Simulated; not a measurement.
# OH4, PBE: a self-consistent calculation at fixed positions

Program: an electronic-structure code (development build), plane waves with its own PAW datasets. The cell is a known structure type with other elements put in, at an estimated volume. It was generated, and needn't be a real material.

## Input

Lengths are in Å, energies in eV and positions fractional. Keys for the starting density, mixing and convergence are left out.

```yaml
crystal:
  lattice:
    - [0.0, 0.0, 2.701228]
    - [2.235754, -2.58129, 1.350614]
    - [2.235754, 2.58129, -1.350614]
  atoms:
    - { symbol: O, position: [0.0, 0.0, 0.0] }
    - { symbol: H, position: [0.3455, 0.8296, 0.5206] }
    - { symbol: H, position: [0.6545, 0.1704, 0.4794] }
    - { symbol: H, position: [0.6545, 0.5206, 0.8296] }
    - { symbol: H, position: [0.3455, 0.4794, 0.1704] }
kpoints:
  mp_grid: { grid: [7, 5, 5], shift: [0.0, 0.5, 0.5] }
magnetization:
  spin_polarized: false
scf:
  occupations: { method: fermi_dirac }
  lower_state_search: "off"
hamiltonian:
  pseudopotentials: { kind: paw }
  xc: pbe
basis:
  ecutwfc: 420
```

## Result

- Free energy: -622.3718 eV per cell, -124.4744 eV per atom (its zero depends on the PAW datasets)
- Energy extrapolated to zero smearing: -622.3581 eV per cell
- Valence electrons: 10
- k-points at the start of the run: 54
- Spin: not polarised

Electrons near each atom are the smooth valence density's integral over a sphere (radii in Å: O 0.95, H 0.66). The spheres may overlap, only waves up to 11 Å⁻¹ are summed, and the values aren't ionic charges.

| Atom | Electrons |
|---|---|
| O 1 | 5.29 |
| H 2 | 0.42 |
| H 3 | 0.42 |
| H 4 | 0.42 |
| H 5 | 0.42 |

Long-wave Fourier components of the smooth valence density, as its integral over the cell times exp(-iG·r), in electrons:

| h k l | d, Å | Re | Im |
|---|---|---|---|
| 0 0 1 | 3.380 | 4.04 | 0.00 |
| 0 1 0 | 3.380 | 4.04 | 0.00 |
| 0 1 -1 | 2.581 | 3.35 | 0.00 |
| 1 0 0 | 2.393 | 2.63 | 0.00 |
| 1 1 -1 | 2.393 | 2.63 | 0.00 |
| 1 0 -1 | 2.312 | 4.17 | 0.00 |
| 1 1 0 | 2.312 | 4.17 | 0.00 |
| 0 1 1 | 2.236 | 2.62 | 0.00 |
| 1 0 1 | 1.722 | 2.13 | 0.00 |
| 1 1 -2 | 1.722 | 2.13 | 0.00 |
| 1 2 -1 | 1.722 | 2.13 | 0.00 |
| 1 -1 0 | 1.722 | 2.13 | 0.00 |
| 0 0 2 | 1.690 | 2.37 | 0.00 |
| 0 2 0 | 1.690 | 2.37 | 0.00 |

This state isn't known to be the ground state.
